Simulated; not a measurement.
# F6BaBi, r2SCANh: a self-consistent calculation at fixed positions

Program: an electronic-structure code (development build), plane waves with its own PAW datasets. The cell is a known structure type with other elements put in, at an estimated volume. It was generated, and needn't be a real material.

## Input

Lengths are in Å, energies in eV and positions fractional. Keys for the starting density, mixing and convergence are left out.

```yaml
crystal:
  lattice:
    - [5.012049, 0.0, 0.0]
    - [-0.596051, 4.976482, 0.0]
    - [-0.596051, -0.671705, 4.930941]
  atoms:
    - { symbol: F, position: [0.272, 0.272, 0.861] }
    - { symbol: F, position: [0.861, 0.272, 0.272] }
    - { symbol: F, position: [0.272, 0.861, 0.272] }
    - { symbol: F, position: [0.728, 0.728, 0.139] }
    - { symbol: F, position: [0.728, 0.139, 0.728] }
    - { symbol: F, position: [0.139, 0.728, 0.728] }
    - { symbol: Ba, position: [0.5, 0.5, 0.5] }
    - { symbol: Bi, position: [0.0, 0.0, 0.0] }
kpoints:
  mp_grid: { grid: [2, 2, 2], shift: [0, 0, 0] }
magnetization:
  spin_polarized: false
scf:
  occupations: { method: fermi_dirac }
hamiltonian:
  pseudopotentials: { kind: paw }
  xc: r2scanh
basis:
  ecutwfc: 500
```

## Result

The hybrid ran on the mesh above. Its free energy and density were then corrected to a 4×4×4 mesh, by adding the change that an r2SCAN run showed between the two meshes.

- Free energy: -23236.5843 eV per cell, -2904.5730 eV per atom (its zero depends on the PAW datasets)
- Valence electrons: 67
- k-points at the start of the run: 4
- Spin: not polarised

Electrons near each atom are the smooth valence density's integral over a sphere (radii in Å: F 0.96, Ba 1.40, Bi 1.40). The spheres may overlap, only waves up to 11 Å⁻¹ are summed, and the values aren't ionic charges.

| Atom | Electrons |
|---|---|
| F 1 | 6.76 |
| F 2 | 6.76 |
| F 3 | 6.76 |
| F 4 | 6.76 |
| F 5 | 6.76 |
| F 6 | 6.76 |
| Ba 7 | 7.35 |
| Bi 8 | 13.12 |

Long-wave Fourier components of the smooth valence density, as its integral over the cell times exp(-iG·r), in electrons:

| h k l | d, Å | Re | Im |
|---|---|---|---|
| 0 1 0 | 4.931 | 9.57 | 0.00 |
| 0 0 1 | 4.931 | 9.57 | 0.00 |
| 1 0 0 | 4.931 | 9.57 | 0.00 |
| 0 1 -1 | 3.749 | 5.65 | 0.00 |
| 1 0 -1 | 3.749 | 5.65 | 0.00 |
| 1 -1 0 | 3.749 | 5.65 | 0.00 |
| 0 1 1 | 3.273 | 16.9 | 0.00 |
| 1 1 0 | 3.273 | 16.9 | 0.00 |
| 1 0 1 | 3.273 | 16.9 | 0.00 |
| 1 1 -1 | 2.984 | 14.0 | 0.00 |
| 1 -1 1 | 2.984 | 14.0 | 0.00 |
| 1 -1 -1 | 2.984 | 14.0 | 0.00 |
| 1 1 1 | 2.526 | -20.5 | 0.00 |
| 0 2 0 | 2.466 | -11.9 | 0.00 |

This state isn't known to be the ground state.
